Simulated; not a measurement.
# Cs2Y2Cd2Se6, r2SCAN: a self-consistent calculation at fixed positions

Program: an electronic-structure code (development build), plane waves with its own PAW datasets. The cell is a slab in vacuum. It was generated, and needn't be a real material.

## Input

Lengths are in Å, energies in eV and positions fractional. Keys for the starting density, mixing and convergence are left out.

```yaml
crystal:
  lattice:
    - [10.842689, 0.0, 0.0]
    - [-0.293064, -8.144405, 0.0]
    - [0.0, 0.0, 14.797065]
  atoms:
    - { symbol: Cs, position: [0.744842, 0.571521, 0.070268] }
    - { symbol: Cs, position: [0.254983, 0.581393, 0.202498] }
    - { symbol: "Y", position: [0.011577, 0.059714, 0.141755] }
    - { symbol: "Y", position: [0.495006, 0.07971, 0.133211] }
    - { symbol: Cd, position: [0.769934, 0.222815, 0.270832] }
    - { symbol: Cd, position: [0.234411, 0.898037, 0.007029] }
    - { symbol: Se, position: [0.969744, 0.340412, 0.237222] }
    - { symbol: Se, position: [0.447448, 0.78083, 0.027826] }
    - { symbol: Se, position: [0.051379, 0.785681, 0.039404] }
    - { symbol: Se, position: [0.568862, 0.375222, 0.244397] }
    - { symbol: Se, position: [0.733976, 0.940965, 0.166602] }
    - { symbol: Se, position: [0.242684, 0.171081, 0.139597] }
kpoints:
  mp_grid: { grid: [2, 3, 1], shift: [0.0, 0.5, 0.0] }
magnetization:
  spin_polarized: false
scf:
  occupations: { method: fermi_dirac, width: 0.0125 }
  lower_state_search: "off"
hamiltonian:
  pseudopotentials: { kind: paw }
  xc: r2scan
basis:
  ecutwfc: 500
```

## Result

- Free energy: -68508.2358 eV per cell, -5709.0197 eV per atom (its zero depends on the PAW datasets)
- Energy extrapolated to zero smearing: -68508.2358 eV per cell
- Valence electrons: 176
- k-points at the start of the run: 4
- Spin: not polarised

Electrons near each atom are the smooth valence density's integral over a sphere (radii in Å: Cs 1.40, Y 1.40, Cd 1.40, Se 1.40). The spheres may overlap, only waves up to 11 Å⁻¹ are summed, and the values aren't ionic charges.

| Atom | Electrons |
|---|---|
| Cs 1 | 6.68 |
| Cs 2 | 6.68 |
| Y 3 | 8.78 |
| Y 4 | 8.62 |
| Cd 5 | 18.79 |
| Cd 6 | 18.95 |
| Se 7 | 15.14 |
| Se 8 | 15.01 |
| Se 9 | 15.31 |
| Se 10 | 14.99 |
| Se 11 | 15.02 |
| Se 12 | 15.11 |

Long-wave Fourier components of the smooth valence density, as its integral over the cell times exp(-iG·r), in electrons:

| h k l | d, Å | Re | Im |
|---|---|---|---|
| 0 0 1 | 14.797 | 91.3 | -112 |
| 1 0 0 | 10.836 | 4.01 | -1.61 |
| 1 0 1 | 8.742 | 22.8 | -32.3 |
| 1 0 -1 | 8.742 | -20.7 | -24.9 |
| 0 1 0 | 8.144 | 30.6 | -9.92 |
| 0 0 2 | 7.399 | -16.6 | -68.4 |
| 0 1 1 | 7.135 | -7.29 | 26.3 |
| 0 1 -1 | 7.135 | 75.3 | 41.6 |
| 1 -1 0 | 6.626 | -22.3 | -9.14 |
| 1 1 0 | 6.401 | 29.5 | -17.8 |
| 1 0 2 | 6.110 | -12.7 | -48.9 |
| 1 0 -2 | 6.110 | 8.00 | -45.3 |
| 1 -1 1 | 6.047 | 5.21 | -7.86 |
| 1 -1 -1 | 6.047 | -12.9 | -29.8 |

This state isn't known to be the ground state.
